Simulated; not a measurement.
# H8Ba4, PBE: a self-consistent calculation at fixed positions

Program: an electronic-structure code (development build), plane waves with its own PAW datasets. The cell is strained, with displaced atoms. It was generated, and needn't be a real material.

## Input

Lengths are in Å, energies in eV and positions fractional. Keys for the starting density, mixing and convergence are left out.

```yaml
crystal:
  lattice:
    - [6.675224, 0.058144, -0.014253]
    - [0.035681, 4.058742, -0.03935]
    - [-0.01649, -0.074188, 7.757052]
  atoms:
    - { symbol: H, position: [0.078551, 0.240532, 0.185572] }
    - { symbol: H, position: [0.455066, 0.709244, 0.687844] }
    - { symbol: H, position: [0.542136, 0.236184, 0.320442] }
    - { symbol: H, position: [0.934431, 0.736594, 0.821624] }
    - { symbol: Ba, position: [0.269368, 0.266233, 0.88955] }
    - { symbol: Ba, position: [0.235625, 0.734081, 0.375631] }
    - { symbol: Ba, position: [0.747409, 0.238761, 0.615266] }
    - { symbol: Ba, position: [0.728913, 0.749017, 0.093793] }
    - { symbol: H, position: [0.652107, 0.270564, 0.927853] }
    - { symbol: H, position: [0.866316, 0.750684, 0.397856] }
    - { symbol: H, position: [0.155672, 0.253273, 0.591607] }
    - { symbol: H, position: [0.359899, 0.724998, 0.113713] }
kpoints:
  mp_grid: { grid: [3, 5, 3], shift: [0.5, 0.0, 0.5] }
magnetization:
  spin_polarized: false
scf:
  occupations: { method: fermi_dirac }
  lower_state_search: "off"
hamiltonian:
  pseudopotentials: { kind: paw }
  xc: pbe
basis:
  ecutwfc: 420
```

## Result

- Free energy: -23930.4954 eV per cell, -1994.2079 eV per atom (its zero depends on the PAW datasets)
- Energy extrapolated to zero smearing: -23930.4954 eV per cell
- Valence electrons: 48
- k-points at the start of the run: 23
- Spin: not polarised

Electrons near each atom are the smooth valence density's integral over a sphere (radii in Å: H 0.66, Ba 1.40). The spheres may overlap, only waves up to 11 Å⁻¹ are summed, and the values aren't ionic charges.

| Atom | Electrons |
|---|---|
| H 1 | 0.62 |
| H 2 | 0.62 |
| H 3 | 0.61 |
| H 4 | 0.62 |
| Ba 5 | 7.38 |
| Ba 6 | 7.41 |
| Ba 7 | 7.36 |
| Ba 8 | 7.40 |
| H 9 | 0.68 |
| H 10 | 0.65 |
| H 11 | 0.65 |
| H 12 | 0.69 |

Long-wave Fourier components of the smooth valence density, as its integral over the cell times exp(-iG·r), in electrons:

| h k l | d, Å | Re | Im |
|---|---|---|---|
| 0 0 1 | 7.756 | 1.16 | 0.01 |
| 1 0 0 | 6.674 | -1.49 | -0.14 |
| 1 0 -1 | 5.069 | -0.79 | 0.82 |
| 1 0 1 | 5.049 | -3.65 | -0.02 |
| 0 1 0 | 4.058 | -1.20 | -0.01 |
| 0 0 2 | 3.878 | 2.38 | 0.31 |
| 0 1 -1 | 3.624 | -11.0 | 0.60 |
| 0 1 1 | 3.567 | 9.87 | 0.33 |
| 1 1 0 | 3.494 | 0.02 | 1.76 |
| 1 -1 0 | 3.441 | 0.58 | 0.68 |
| 1 0 -2 | 3.359 | -12.8 | 0.88 |
| 1 0 2 | 3.347 | 12.3 | 2.29 |
| 2 0 0 | 3.337 | -14.5 | -0.92 |
| 1 1 -1 | 3.208 | -9.49 | -0.34 |

This state isn't known to be the ground state.
